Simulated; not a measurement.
# Bi8Br8Mn, r2SCAN: a self-consistent calculation at fixed positions

Program: an electronic-structure code (development build), plane waves with its own PAW datasets. The cell is a crystal's, with a point defect. It was generated, and needn't be a real material.

## Input

Lengths are in Å, energies in eV and positions fractional. Keys for the starting density, mixing and convergence are left out.

```yaml
crystal:
  lattice:
    - [0.056438, 4.45556, -0.009779]
    - [6.375604, -2.142799, 0.037863]
    - [-0.584338, 2.264081, -20.162174]
  atoms:
    - { symbol: Bi, position: [0.012796, 0.785625, 0.64514] }
    - { symbol: Bi, position: [0.887287, 0.242756, 0.349672] }
    - { symbol: Bi, position: [0.129549, 0.328941, 0.996243] }
    - { symbol: Bi, position: [0.877205, 0.643777, 0.99321] }
    - { symbol: Br, position: [0.514043, 0.006509, 0.118077] }
    - { symbol: Br, position: [0.476725, 0.957617, 0.892178] }
    - { symbol: Br, position: [0.31738, 0.941919, 0.300803] }
    - { symbol: Br, position: [0.661127, 0.083437, 0.695148] }
    - { symbol: Bi, position: [0.219399, 0.854943, 0.474431] }
    - { symbol: Bi, position: [0.779785, 0.173901, 0.508344] }
    - { symbol: Bi, position: [0.168312, 0.256885, 0.856926] }
    - { symbol: Bi, position: [0.6814, 0.651718, 0.170376] }
    - { symbol: Br, position: [0.43183, 0.473322, 0.598048] }
    - { symbol: Br, position: [0.583617, 0.466996, 0.378146] }
    - { symbol: Br, position: [0.117806, 0.450214, 0.177986] }
    - { symbol: Br, position: [0.881107, 0.505777, 0.808633] }
    - { symbol: Mn, position: [0.410468, 0.691488, 0.757691] }
kpoints:
  mp_grid: { grid: [4, 3, 1], shift: [0.5, 0.0, 0.5] }
magnetization:
  spin_polarized: false
scf:
  occupations: { method: gaussian, width: 0.2844 }
  lower_state_search: "off"
hamiltonian:
  pseudopotentials: { kind: paw }
  xc: r2scan
basis:
  ecutwfc: 500
```

## Result

- Free energy: -125534.1647 eV per cell, -7384.3626 eV per atom (its zero depends on the PAW datasets)
- Energy extrapolated to zero smearing: -125534.0144 eV per cell
- Valence electrons: 191
- k-points at the start of the run: 6
- Spin: not polarised

Electrons near each atom are the smooth valence density's integral over a sphere (radii in Å: Bi 1.40, Br 1.40, Mn 1.40). The spheres may overlap, only waves up to 11 Å⁻¹ are summed, and the values aren't ionic charges.

| Atom | Electrons |
|---|---|
| Bi 1 | 12.60 |
| Bi 2 | 12.82 |
| Bi 3 | 12.92 |
| Bi 4 | 12.79 |
| Br 5 | 6.02 |
| Br 6 | 6.05 |
| Br 7 | 6.04 |
| Br 8 | 6.02 |
| Bi 9 | 12.75 |
| Bi 10 | 12.77 |
| Bi 11 | 12.75 |
| Bi 12 | 12.73 |
| Br 13 | 6.02 |
| Br 14 | 6.30 |
| Br 15 | 6.24 |
| Br 16 | 6.18 |
| Mn 17 | 13.93 |

Long-wave Fourier components of the smooth valence density, as its integral over the cell times exp(-iG·r), in electrons:

| h k l | d, Å | Re | Im |
|---|---|---|---|
| 0 0 1 | 20.154 | 0.38 | 11.6 |
| 0 0 2 | 10.077 | 7.74 | 6.94 |
| 0 0 3 | 6.718 | -2.68 | -6.60 |
| 0 1 0 | 6.398 | -10.2 | 4.38 |
| 0 1 -1 | 6.162 | -13.7 | -0.58 |
| 0 1 1 | 6.037 | -33.7 | 0.45 |
| 0 1 -2 | 5.491 | -25.0 | -18.9 |
| 0 1 2 | 5.316 | 36.7 | -11.8 |
| 0 0 4 | 5.038 | 4.88 | 7.54 |
| 0 1 -3 | 4.718 | -16.8 | -3.06 |
| 0 1 3 | 4.553 | 3.58 | 0.80 |
| 1 0 0 | 4.221 | 12.9 | -0.77 |
| 1 0 1 | 4.215 | 19.7 | -6.04 |
| 1 -1 1 | 4.158 | 13.9 | 9.58 |

This state isn't known to be the ground state.
